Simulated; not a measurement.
# Sr3Sb4Li4, a composed functional: a self-consistent calculation at fixed positions

Program: an electronic-structure code (development build), plane waves with its own PAW datasets. The cell is strained, with displaced atoms. It was generated, and needn't be a real material.

## Input

Lengths are in Å, energies in eV and positions fractional. Keys for the starting density, mixing and convergence are left out.

```yaml
crystal:
  lattice:
    - [-0.02539, 4.903122, -0.02436]
    - [-0.028848, -0.037438, 7.47193]
    - [8.02804, 2.429074, -3.778608]
  atoms:
    - { symbol: Sr, position: [0.510288, 0.029868, 0.009295] }
    - { symbol: Sb, position: [0.987943, 0.305764, 0.992486] }
    - { symbol: Sb, position: [0.991052, 0.705335, 0.032172] }
    - { symbol: Sb, position: [0.303307, 0.195145, 0.429405] }
    - { symbol: Sb, position: [0.713451, 0.781525, 0.558849] }
    - { symbol: Sr, position: [0.386033, 0.613355, 0.26504] }
    - { symbol: Sr, position: [0.634496, 0.384539, 0.734072] }
    - { symbol: Li, position: [0.869132, 0.385846, 0.374609] }
    - { symbol: Li, position: [0.181532, 0.995432, 0.629625] }
    - { symbol: Li, position: [0.818428, 0.983309, 0.331713] }
    - { symbol: Li, position: [0.234842, 0.63477, 0.633156] }
kpoints:
  mp_grid: { grid: [4, 3, 3], shift: [0.5, 0.0, 0.0] }
magnetization:
  spin_polarized: false
scf:
  occupations: { method: fermi_dirac }
  lower_state_search: "off"
hamiltonian:
  pseudopotentials: { kind: paw }
  xc: { exchange: r2scan, correlation: pbe }
basis:
  ecutwfc: 500
```

## Result

- Free energy: -37490.9815 eV per cell, -3408.2710 eV per atom (its zero depends on the PAW datasets)
- Energy extrapolated to zero smearing: -37490.9784 eV per cell
- Valence electrons: 102
- k-points at the start of the run: 18
- Spin: not polarised

Electrons near each atom are the smooth valence density's integral over a sphere (radii in Å: Sr 1.40, Sb 1.40, Li 1.40). The spheres may overlap, only waves up to 11 Å⁻¹ are summed, and the values aren't ionic charges.

| Atom | Electrons |
|---|---|
| Sr 1 | 8.00 |
| Sb 2 | 13.20 |
| Sb 3 | 13.18 |
| Sb 4 | 13.22 |
| Sb 5 | 13.23 |
| Sr 6 | 8.01 |
| Sr 7 | 7.97 |
| Li 8 | 2.66 |
| Li 9 | 2.66 |
| Li 10 | 2.75 |
| Li 11 | 2.64 |

Long-wave Fourier components of the smooth valence density, as its integral over the cell times exp(-iG·r), in electrons:

| h k l | d, Å | Re | Im |
|---|---|---|---|
| 0 0 1 | 8.026 | 1.85 | -3.90 |
| 0 1 -1 | 6.794 | -7.24 | -1.47 |
| 0 1 0 | 6.754 | -3.86 | -0.17 |
| 1 0 0 | 4.702 | 4.17 | 2.40 |
| 1 0 1 | 4.675 | 9.00 | 0.83 |
| 0 1 -2 | 4.366 | -10.6 | -1.68 |
| 0 1 1 | 4.334 | -5.54 | -3.02 |
| 1 -1 1 | 4.118 | -22.3 | 0.15 |
| 1 1 0 | 4.080 | -19.7 | -0.34 |
| 0 0 2 | 4.013 | 28.7 | -3.21 |
| 0 2 -1 | 3.736 | 16.1 | 0.76 |
| 1 -1 0 | 3.671 | 4.39 | -2.77 |
| 1 -1 2 | 3.657 | -2.09 | -1.51 |
| 1 1 -1 | 3.656 | 0.85 | -0.45 |

This state isn't known to be the ground state.
